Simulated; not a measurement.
# B, r2SCAN: a self-consistent calculation at fixed positions

Program: an electronic-structure code (development build), plane waves with its own PAW datasets. The cell is a known structure type with other elements put in, then strained and with its atoms displaced. It was generated, and needn't be a real material.

## Input

Lengths are in Å, energies in eV and positions fractional. Keys for the starting density, mixing and convergence are left out.

```yaml
crystal:
  lattice:
    - [-1.256512, 1.23744, 1.078314]
    - [1.227511, -1.262431, 1.073445]
    - [1.20205, 1.20797, -1.108668]
  atoms:
    - { symbol: B, position: [0.994237, 0.959053, 0.99608] }
kpoints:
  mp_grid: { grid: [11, 11, 10], shift: [0.5, 0.0, 0.0] }
magnetization:
  spin_polarized: false
scf:
  occupations: { method: fermi_dirac }
  lower_state_search: "off"
hamiltonian:
  pseudopotentials: { kind: paw }
  xc: r2scan
basis:
  ecutwfc: 500
```

## Result

- Free energy: -154.8218 eV per cell, -154.8218 eV per atom (its zero depends on the PAW datasets)
- Energy extrapolated to zero smearing: -154.8178 eV per cell
- Valence electrons: 3
- k-points at the start of the run: 606
- Spin: not polarised

Electrons near each atom are the smooth valence density's integral over a sphere (radii in Å: B 1.15). The spheres may overlap, only waves up to 11 Å⁻¹ are summed, and the values aren't ionic charges.

| Atom | Electrons |
|---|---|
| B 1 | 3.07 |

Long-wave Fourier components of the smooth valence density, as its integral over the cell times exp(-iG·r), in electrons:

| h k l | d, Å | Re | Im |
|---|---|---|---|
| 1 -1 0 | 1.762 | 0.23 | -0.05 |
| 0 0 1 | 1.684 | 0.14 | 0.00 |
| 0 1 -1 | 1.635 | 0.11 | 0.03 |
| 1 0 -1 | 1.633 | 0.11 | 0.00 |
| 1 0 0 | 1.595 | 0.06 | 0.00 |
| 0 1 0 | 1.587 | 0.06 | 0.01 |
| 1 -1 1 | 1.222 | -0.07 | 0.01 |
| 1 -1 -1 | 1.214 | -0.07 | 0.02 |
| 1 1 -1 | 1.075 | -0.05 | -0.01 |
| 1 -2 1 | 0.991 | -0.04 | 0.02 |
| 2 -1 -1 | 0.990 | -0.04 | 0.01 |
| 2 -1 0 | 0.984 | -0.04 | 0.01 |
| 1 -2 0 | 0.978 | -0.04 | 0.02 |
| 0 1 -2 | 0.973 | -0.04 | -0.01 |

This state isn't known to be the ground state.
